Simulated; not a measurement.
# Fe2O5Hf3Br2, r2SCAN: a self-consistent calculation at fixed positions

Program: an electronic-structure code (development build), plane waves with its own PAW datasets. The cell is disordered. It was generated, and needn't be a real material.

## Input

Lengths are in Å, energies in eV and positions fractional. Keys for the starting density, mixing and convergence are left out.

```yaml
crystal:
  lattice:
    - [5.320385, -0.906286, -0.583806]
    - [-1.166303, 5.436052, -1.08521]
    - [3.423587, 0.426829, 5.577189]
  atoms:
    - { symbol: Fe, position: [0.158526, 0.531636, 0.450378] }
    - { symbol: Fe, position: [0.051534, 0.729724, 0.863048] }
    - { symbol: O, position: [0.7537, 0.53068, 0.480054] }
    - { symbol: O, position: [0.532043, 0.431346, 0.337224] }
    - { symbol: O, position: [0.884959, 0.224054, 0.740789] }
    - { symbol: O, position: [0.558962, 0.797692, 0.776489] }
    - { symbol: Hf, position: [0.365457, 0.171593, 0.640218] }
    - { symbol: Hf, position: [0.950089, 0.322462, 0.097555] }
    - { symbol: Br, position: [0.506126, 0.476067, 0.046385] }
    - { symbol: Br, position: [0.52624, 0.888804, 0.238129] }
    - { symbol: Hf, position: [0.997717, 0.944085, 0.348149] }
    - { symbol: O, position: [0.764306, 0.462073, 0.719351] }
kpoints:
  mp_grid: { grid: [4, 4, 3], shift: [0.0, 0.0, 0.0] }
magnetization:
  spin_polarized: false
scf:
  occupations: { method: tetrahedron }
  lower_state_search: "off"
hamiltonian:
  pseudopotentials: { kind: paw }
  xc: r2scan
basis:
  ecutwfc: 500
```

## Result

- Free energy: -64579.8506 eV per cell, -5381.6542 eV per atom (its zero depends on the PAW datasets)
- Valence electrons: 154
- k-points at the start of the run: 26
- Spin: not polarised

Electrons near each atom are the smooth valence density's integral over a sphere (radii in Å: Fe 1.40, O 0.95, Hf 1.40, Br 1.40). The spheres may overlap, only waves up to 11 Å⁻¹ are summed, and the values aren't ionic charges.

| Atom | Electrons |
|---|---|
| Fe 1 | 15.79 |
| Fe 2 | 15.39 |
| O 3 | 5.61 |
| O 4 | 5.69 |
| O 5 | 5.50 |
| O 6 | 5.38 |
| Hf 7 | 23.71 |
| Hf 8 | 23.87 |
| Br 9 | 6.60 |
| Br 10 | 6.45 |
| Hf 11 | 23.73 |
| O 12 | 5.64 |

Long-wave Fourier components of the smooth valence density, as its integral over the cell times exp(-iG·r), in electrons:

| h k l | d, Å | Re | Im |
|---|---|---|---|
| 0 0 1 | 5.965 | -16.5 | -3.62 |
| 0 1 0 | 5.308 | -7.99 | -15.1 |
| 1 0 0 | 4.744 | 33.3 | -7.27 |
| 1 0 1 | 4.636 | 19.3 | -5.69 |
| 1 -1 1 | 4.296 | 3.94 | 9.56 |
| 1 -1 0 | 4.184 | -0.41 | -14.4 |
| 0 1 -1 | 4.131 | -10.6 | -0.38 |
| 0 1 1 | 3.817 | -6.37 | -0.45 |
| 1 0 -1 | 3.186 | 4.05 | 34.5 |
| 1 1 0 | 3.120 | 0.01 | -0.21 |
| 1 0 2 | 3.088 | 9.43 | 14.7 |
| 1 -1 2 | 3.050 | -2.50 | 21.8 |
| 1 1 1 | 3.017 | 1.57 | -40.9 |
| 0 0 2 | 2.982 | -6.24 | 3.53 |

This state isn't known to be the ground state.
